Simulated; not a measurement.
# Np2O4, r2SCAN: a self-consistent calculation at fixed positions

Program: an electronic-structure code (development build), plane waves with its own PAW datasets. The cell is a known structure type with other elements put in, at an estimated volume. It was generated, and needn't be a real material.

## Input

Lengths are in Å, energies in eV and positions fractional. Keys for the starting density, mixing and convergence are left out.

```yaml
crystal:
  lattice:
    - [2.76296559, 2.76296559, 0.0]
    - [-2.76296559, 2.76296559, 0.0]
    - [0.0, 0.0, 5.52593118]
  atoms:
    - { symbol: Np, position: [0.0, 0.0, 0.0], spin: 3.0 }
    - { symbol: Np, position: [0.5, 0.5, 0.5], spin: 3.0 }
    - { symbol: O, position: [0.5, 0.0, 0.25] }
    - { symbol: O, position: [0.0, 0.5, 0.75] }
    - { symbol: O, position: [0.5, 0.0, 0.75] }
    - { symbol: O, position: [0.0, 0.5, 0.25] }
kpoints:
  mp_grid: { grid: [5, 5, 3], shift: [0.0, 0.0, 0.5] }
magnetization:
  spin_polarized: true
scf:
  occupations: { method: fermi_dirac, width: 0.0551 }
hamiltonian:
  pseudopotentials: { kind: paw }
  xc: r2scan
basis:
  ecutwfc: 500
```

## Result

- Free energy: -31430.0428 eV per cell, -5238.3405 eV per atom (its zero depends on the PAW datasets)
- Energy extrapolated to zero smearing: -31430.0428 eV per cell
- Valence electrons: 54
- k-points at the start of the run: 38 (the crystal's symmetry wasn't imposed)
- Spin: collinear
- Total spin moment of the cell: about 6.0 μB

Electrons near each atom are the smooth valence density's integral over a sphere (radii in Å: Np 1.40, O 0.95). The spheres may overlap, only waves up to 11 Å⁻¹ are summed, and the values aren't ionic charges. The spin moments are the program's own, from other spheres that don't overlap.

| Atom | Electrons | Spin moment, μB |
|---|---|---|
| Np 1 | 11.96 | 2.72 |
| Np 2 | 11.96 | 2.72 |
| O 3 | 5.73 | -0.03 |
| O 4 | 5.73 | -0.03 |
| O 5 | 5.73 | -0.03 |
| O 6 | 5.73 | -0.03 |

Long-wave Fourier components of the smooth valence density, as the integral over the cell of the density times exp(-iG·r), in electrons:

| h k l | d, Å | Re | Im |
|---|---|---|---|
| 1 0 1 | 3.190 | 14.2 | 0.00 |
| 1 0 -1 | 3.190 | 14.2 | 0.00 |
| 0 1 1 | 3.190 | 14.2 | 0.00 |
| 0 1 -1 | 3.190 | 14.2 | 0.00 |
| 0 0 2 | 2.763 | -5.79 | 0.00 |
| 1 -1 0 | 2.763 | -5.79 | 0.00 |
| 1 1 0 | 2.763 | -5.79 | 0.00 |
| 1 -1 2 | 1.954 | 17.2 | 0.00 |
| 1 -1 -2 | 1.954 | 17.2 | 0.00 |
| 2 0 0 | 1.954 | 17.2 | 0.00 |
| 1 1 2 | 1.954 | 17.2 | 0.00 |
| 1 1 -2 | 1.954 | 17.2 | 0.00 |
| 0 2 0 | 1.954 | 17.2 | 0.00 |
| 2 -1 1 | 1.666 | 2.98 | 0.00 |

This state isn't known to be the ground state. An open f shell has many self-consistent states, and a run often ends in a higher one.
